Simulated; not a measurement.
# Br6P2Ag2, PBE: a self-consistent calculation at fixed positions

Program: an electronic-structure code (development build), plane waves with its own PAW datasets. The cell is a known structure type with other elements put in, at an estimated volume. It was generated, and needn't be a real material.

## Input

Lengths are in Å, energies in eV and positions fractional. Keys for the starting density, mixing and convergence are left out.

```yaml
crystal:
  lattice:
    - [6.176992, 3.856074, 0.0]
    - [6.176992, -3.856074, 0.0]
    - [1.729966, -3.856074, -5.936712]
  atoms:
    - { symbol: Br, position: [0.1818, 0.1349, 0.0469] }
    - { symbol: Br, position: [0.8182, 0.8651, 0.9531] }
    - { symbol: P, position: [0.3455, 0.937, 0.4085] }
    - { symbol: P, position: [0.6545, 0.063, 0.5915] }
    - { symbol: Br, position: [0.279, 0.221, 0.5] }
    - { symbol: Br, position: [0.721, 0.779, 0.5] }
    - { symbol: Br, position: [0.2905, 0.6485, 0.642] }
    - { symbol: Br, position: [0.7095, 0.3515, 0.358] }
    - { symbol: Ag, position: [0.2715, 0.7285, 0.0] }
    - { symbol: Ag, position: [0.7285, 0.2715, 0.0] }
kpoints:
  mp_grid: { grid: [3, 4, 3], shift: [0.0, 0.5, 0.0] }
magnetization:
  spin_polarized: false
scf:
  occupations: { method: gaussian, width: 0.0676 }
  lower_state_search: "off"
hamiltonian:
  pseudopotentials: { kind: paw }
  xc: pbe
basis:
  ecutwfc: 420
```

## Result

- Free energy: -33386.9054 eV per cell, -3338.6905 eV per atom (its zero depends on the PAW datasets)
- Energy extrapolated to zero smearing: -33386.8996 eV per cell
- Valence electrons: 90
- k-points at the start of the run: 18
- Spin: not polarised

Electrons near each atom are the smooth valence density's integral over a sphere (radii in Å: Br 1.40, P 1.39, Ag 1.40). The spheres may overlap, only waves up to 11 Å⁻¹ are summed, and the values aren't ionic charges.

| Atom | Electrons |
|---|---|
| Br 1 | 6.18 |
| Br 2 | 6.18 |
| P 3 | 4.91 |
| P 4 | 4.91 |
| Br 5 | 6.21 |
| Br 6 | 6.21 |
| Br 7 | 6.16 |
| Br 8 | 6.16 |
| Ag 9 | 17.82 |
| Ag 10 | 17.82 |

Long-wave Fourier components of the smooth valence density, as its integral over the cell times exp(-iG·r), in electrons:

| h k l | d, Å | Re | Im |
|---|---|---|---|
| 0 1 1 | 6.081 | -9.03 | 0.00 |
| 1 0 0 | 6.081 | -9.03 | 0.00 |
| 0 0 1 | 5.937 | 20.0 | 0.00 |
| 1 1 0 | 5.930 | 26.9 | 0.00 |
| 0 1 0 | 5.346 | 4.61 | 0.00 |
| 1 0 -1 | 5.346 | 4.61 | 0.00 |
| 1 1 1 | 4.944 | 24.4 | 0.00 |
| 1 -1 -1 | 3.856 | -14.7 | 0.00 |
| 1 1 -1 | 3.709 | 36.7 | 0.00 |
| 0 1 2 | 3.631 | 5.57 | 0.00 |
| 1 0 1 | 3.631 | 5.58 | 0.00 |
| 1 2 1 | 3.628 | -12.4 | 0.00 |
| 2 1 0 | 3.628 | -12.4 | 0.00 |
| 1 -1 0 | 3.234 | -20.8 | 0.00 |

This state isn't known to be the ground state.
